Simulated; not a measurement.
# O6Ge2Cu2, a composed functional: a self-consistent calculation at fixed positions

Program: an electronic-structure code (development build), plane waves with its own PAW datasets. The cell matches entry 1528527 of the Crystallography Open Database, at 1.001 times its volume per atom.

## Input

Lengths are in Å, energies in eV and positions fractional. Keys for the starting density, mixing and convergence are left out.

```yaml
crystal:
  lattice:
    - [4.80200771, 0.0, 0.0]
    - [0.0, 8.50355532, 0.0]
    - [0.0, 0.0, 2.93122554]
  atoms:
    - { symbol: O, position: [0.807, 0.153, 0.5] }
    - { symbol: O, position: [0.193, 0.653, 0.5] }
    - { symbol: O, position: [0.302, 0.0, 0.0] }
    - { symbol: O, position: [0.698, 0.5, 0.0] }
    - { symbol: Ge, position: [0.08, 0.0, 0.5] }
    - { symbol: Ge, position: [0.92, 0.5, 0.5] }
    - { symbol: Cu, position: [0.5, 0.25, 0.0] }
    - { symbol: Cu, position: [0.5, 0.75, 0.0] }
    - { symbol: O, position: [0.807, 0.847, 0.5] }
    - { symbol: O, position: [0.193, 0.347, 0.5] }
kpoints:
  mp_grid: { grid: [4, 2, 6], shift: [0.5, 0.5, 0.0] }
magnetization:
  spin_polarized: false
scf:
  occupations: { method: fermi_dirac }
  lower_state_search: "off"
hamiltonian:
  pseudopotentials: { kind: paw }
  xc: { exchange: { pbe: 0.89, slater: 0.11 }, correlation: pbe }
basis:
  ecutwfc: 420
```

## Result

- Free energy: -25176.0583 eV per cell, -2517.6058 eV per atom (its zero depends on the PAW datasets)
- Energy extrapolated to zero smearing: -25175.9209 eV per cell
- Valence electrons: 102
- k-points at the start of the run: 8
- Spin: not polarised

Electrons near each atom are the smooth valence density's integral over a sphere (radii in Å: O 0.95, Ge 1.40, Cu 1.40). The spheres may overlap, only waves up to 11 Å⁻¹ are summed, and the values aren't ionic charges.

| Atom | Electrons |
|---|---|
| O 1 | 5.54 |
| O 2 | 5.54 |
| O 3 | 5.72 |
| O 4 | 5.72 |
| Ge 5 | 14.19 |
| Ge 6 | 14.19 |
| Cu 7 | 18.15 |
| Cu 8 | 18.15 |
| O 9 | 5.54 |
| O 10 | 5.54 |

Long-wave Fourier components of the smooth valence density, as its integral over the cell times exp(-iG·r), in electrons:

| h k l | d, Å | Re | Im |
|---|---|---|---|
| 1 0 0 | 4.802 | -9.18 | 0.00 |
| 0 2 0 | 4.252 | -7.39 | 0.00 |
| 1 1 0 | 4.181 | 0.00 | -9.01 |
| 1 -1 0 | 4.181 | 0.00 | -9.01 |
| 1 2 0 | 3.183 | 41.5 | 0.00 |
| 1 -2 0 | 3.183 | 41.5 | 0.00 |
| 0 0 1 | 2.931 | 1.38 | 0.00 |
| 1 0 1 | 2.502 | -49.4 | 0.00 |
| 1 0 -1 | 2.502 | -49.4 | 0.00 |
| 1 3 0 | 2.441 | 0.00 | -28.9 |
| 1 -3 0 | 2.441 | 0.00 | -28.9 |
| 0 2 1 | 2.413 | -30.1 | 0.00 |
| 0 2 -1 | 2.413 | -30.1 | 0.00 |
| 2 0 0 | 2.401 | 17.8 | 0.00 |

This state isn't known to be the ground state.
